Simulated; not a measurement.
# Mn2Pt2, PBE: a self-consistent calculation at fixed positions

Program: an electronic-structure code (development build), plane waves with its own PAW datasets. The cell is strained, with displaced atoms. It was generated, and needn't be a real material.

## Input

Lengths are in Å, energies in eV and positions fractional. Keys for the starting density, mixing and convergence are left out.

```yaml
crystal:
  lattice:
    - [3.803539, -0.044123, 0.035636]
    - [-0.044123, 3.770124, -0.022451]
    - [0.034314, -0.021618, 3.640552]
  atoms:
    - { symbol: Mn, position: [0.465084, 0.525542, 0.071688] }
    - { symbol: Pt, position: [0.005512, 0.482659, 0.542632] }
    - { symbol: Pt, position: [0.471569, 0.97537, 0.462832] }
    - { symbol: Mn, position: [0.014051, 0.054714, 0.032665] }
kpoints:
  mp_grid: { grid: [5, 5, 5], shift: [0.5, 0.5, 0.0] }
magnetization:
  spin_polarized: false
scf:
  occupations: { method: gaussian, width: 0.0859 }
  lower_state_search: "off"
hamiltonian:
  pseudopotentials: { kind: paw }
  xc: pbe
basis:
  ecutwfc: 420
```

## Result

- Free energy: -32842.4238 eV per cell, -8210.6060 eV per atom (its zero depends on the PAW datasets)
- Energy extrapolated to zero smearing: -32842.4110 eV per cell
- Valence electrons: 66
- k-points at the start of the run: 63
- Spin: not polarised

Electrons near each atom are the smooth valence density's integral over a sphere (radii in Å: Mn 1.40, Pt 1.40). The spheres may overlap, only waves up to 11 Å⁻¹ are summed, and the values aren't ionic charges.

| Atom | Electrons |
|---|---|
| Mn 1 | 15.24 |
| Pt 2 | 17.38 |
| Pt 3 | 17.47 |
| Mn 4 | 15.08 |

Long-wave Fourier components of the smooth valence density, as its integral over the cell times exp(-iG·r), in electrons:

| h k l | d, Å | Re | Im |
|---|---|---|---|
| 1 0 0 | 3.802 | 0.45 | -6.39 |
| 0 1 0 | 3.769 | -0.63 | -1.52 |
| 0 0 1 | 3.640 | -2.65 | -7.01 |
| 1 -1 0 | 2.708 | -0.97 | 7.27 |
| 1 0 1 | 2.654 | -0.54 | 6.09 |
| 1 1 0 | 2.646 | -0.24 | -7.29 |
| 0 1 -1 | 2.634 | -0.32 | 0.17 |
| 1 0 -1 | 2.605 | 2.22 | -7.48 |
| 0 1 1 | 2.603 | 0.90 | -4.55 |
| 1 -1 1 | 2.196 | 30.2 | -1.24 |
| 1 -1 -1 | 2.151 | 26.6 | 8.86 |
| 1 1 1 | 2.145 | 26.7 | -5.34 |
| 1 1 -1 | 2.136 | 28.4 | 5.17 |
| 2 0 0 | 1.901 | 24.5 | 3.37 |

This state isn't known to be the ground state.
